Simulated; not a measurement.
# PdRb2Cl6, a composed functional: a self-consistent calculation at fixed positions

Program: an electronic-structure code (development build), plane waves with its own PAW datasets. The cell matches entry 1010889 of the Crystallography Open Database, at 0.977 times its volume per atom.

## Input

Lengths are in Å, energies in eV and positions fractional. Keys for the starting density, mixing and convergence are left out.

```yaml
crystal:
  lattice:
    - [0.0, 4.956262, 4.956262]
    - [4.956262, 0.0, 4.956262]
    - [4.956262, 4.956262, 0.0]
  atoms:
    - { symbol: Pd, position: [0.0, 0.0, 0.0] }
    - { symbol: Rb, position: [0.25, 0.25, 0.25] }
    - { symbol: Rb, position: [0.75, 0.75, 0.75] }
    - { symbol: Cl, position: [0.76, 0.24, 0.24] }
    - { symbol: Cl, position: [0.24, 0.76, 0.24] }
    - { symbol: Cl, position: [0.24, 0.76, 0.76] }
    - { symbol: Cl, position: [0.76, 0.24, 0.76] }
    - { symbol: Cl, position: [0.24, 0.24, 0.76] }
    - { symbol: Cl, position: [0.76, 0.76, 0.24] }
kpoints:
  mp_grid: { grid: [2, 2, 2], shift: [0, 0, 0] }
magnetization:
  spin_polarized: false
scf:
  occupations: { method: fermi_dirac }
hamiltonian:
  pseudopotentials: { kind: paw }
  xc:
    exchange: pbe
    correlation: pbe
    exx: { coeff: 0.461, omega: 0.104 }
basis:
  ecutwfc: 420
```

## Result

The hybrid ran on the mesh above. Its free energy and density were then corrected to a 3×3×3 mesh, by adding the change that a PBE run showed between the two meshes.

- Free energy: -20016.7771 eV per cell, -2224.0863 eV per atom (its zero depends on the PAW datasets)
- Valence electrons: 78
- k-points at the start of the run: 3
- Spin: not polarised

Electrons near each atom are the smooth valence density's integral over a sphere (radii in Å: Pd 1.40, Rb 1.40, Cl 1.28). The spheres may overlap, only waves up to 11 Å⁻¹ are summed, and the values aren't ionic charges.

| Atom | Electrons |
|---|---|
| Pd 1 | 17.25 |
| Rb 2 | 7.45 |
| Rb 3 | 7.45 |
| Cl 4 | 6.20 |
| Cl 5 | 6.20 |
| Cl 6 | 6.20 |
| Cl 7 | 6.20 |
| Cl 8 | 6.20 |
| Cl 9 | 6.20 |

Long-wave Fourier components of the smooth valence density, as its integral over the cell times exp(-iG·r), in electrons:

| h k l | d, Å | Re | Im |
|---|---|---|---|
| 0 0 1 | 5.723 | 17.8 | 0.00 |
| 0 1 0 | 5.723 | 17.8 | 0.00 |
| 1 0 0 | 5.723 | 17.8 | 0.00 |
| 1 1 1 | 5.723 | 17.8 | 0.00 |
| 0 1 1 | 4.956 | 12.9 | 0.00 |
| 1 0 1 | 4.956 | 12.9 | 0.00 |
| 1 1 0 | 4.956 | 12.9 | 0.00 |
| 0 1 -1 | 3.505 | 14.1 | 0.00 |
| 1 0 -1 | 3.505 | 14.1 | 0.00 |
| 1 1 2 | 3.505 | 14.1 | 0.00 |
| 1 -1 0 | 3.505 | 14.1 | 0.00 |
| 1 2 1 | 3.505 | 14.1 | 0.00 |
| 2 1 1 | 3.505 | 14.1 | 0.00 |
| 0 1 2 | 2.989 | 11.0 | 0.00 |

This state isn't known to be the ground state.
